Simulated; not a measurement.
# HfNi, PBE: a self-consistent calculation at fixed positions

Program: an electronic-structure code (development build), plane waves with its own PAW datasets. The cell is a known structure type with other elements put in, at an estimated volume. It was generated, and needn't be a real material.

## Input

Lengths are in Å, energies in eV and positions fractional. Keys for the starting density, mixing and convergence are left out.

```yaml
crystal:
  lattice:
    - [2.830613, 0.0, 0.0]
    - [0.0, 2.830613, 0.0]
    - [0.0, 0.0, 4.002865]
  atoms:
    - { symbol: Hf, position: [0.0, 0.0, 0.0] }
    - { symbol: Ni, position: [0.5, 0.5, 0.5] }
kpoints:
  mp_grid: { grid: [6, 6, 5], shift: [0.0, 0.0, 0.0] }
magnetization:
  spin_polarized: false
scf:
  occupations: { method: methfessel_paxton, width: 0.0112 }
  lower_state_search: "off"
hamiltonian:
  pseudopotentials: { kind: paw }
  xc: pbe
basis:
  ecutwfc: 420
```

## Result

- Free energy: -21561.4785 eV per cell, -10780.7393 eV per atom (its zero depends on the PAW datasets)
- Energy extrapolated to zero smearing: -21561.4785 eV per cell
- Valence electrons: 44
- k-points at the start of the run: 30
- Spin: not polarised

Electrons near each atom are the smooth valence density's integral over a sphere (radii in Å: Hf 1.40, Ni 1.38). The spheres may overlap, only waves up to 11 Å⁻¹ are summed, and the values aren't ionic charges.

| Atom | Electrons |
|---|---|
| Hf 1 | 24.14 |
| Ni 2 | 17.64 |

Long-wave Fourier components of the smooth valence density, as the integral over the cell of the density times exp(-iG·r), in electrons:

| h k l | d, Å | Re | Im |
|---|---|---|---|
| 0 0 1 | 4.003 | 5.12 | 0.00 |
| 0 1 0 | 2.831 | 3.43 | 0.00 |
| 1 0 0 | 2.831 | 3.43 | 0.00 |
| 0 1 1 | 2.311 | 25.8 | 0.00 |
| 0 1 -1 | 2.311 | 25.8 | 0.00 |
| 1 0 1 | 2.311 | 25.8 | 0.00 |
| 1 0 -1 | 2.311 | 25.8 | 0.00 |
| 1 1 0 | 2.002 | 22.6 | 0.00 |
| 1 -1 0 | 2.002 | 22.6 | 0.00 |
| 0 0 2 | 2.001 | 22.6 | 0.00 |
| 1 1 1 | 1.790 | 1.10 | 0.00 |
| 1 1 -1 | 1.790 | 1.10 | 0.00 |
| 1 -1 1 | 1.790 | 1.10 | 0.00 |
| 1 -1 -1 | 1.790 | 1.10 | 0.00 |

This state isn't known to be the ground state. Spin polarisation was switched off, and a magnetic state may lie much lower.
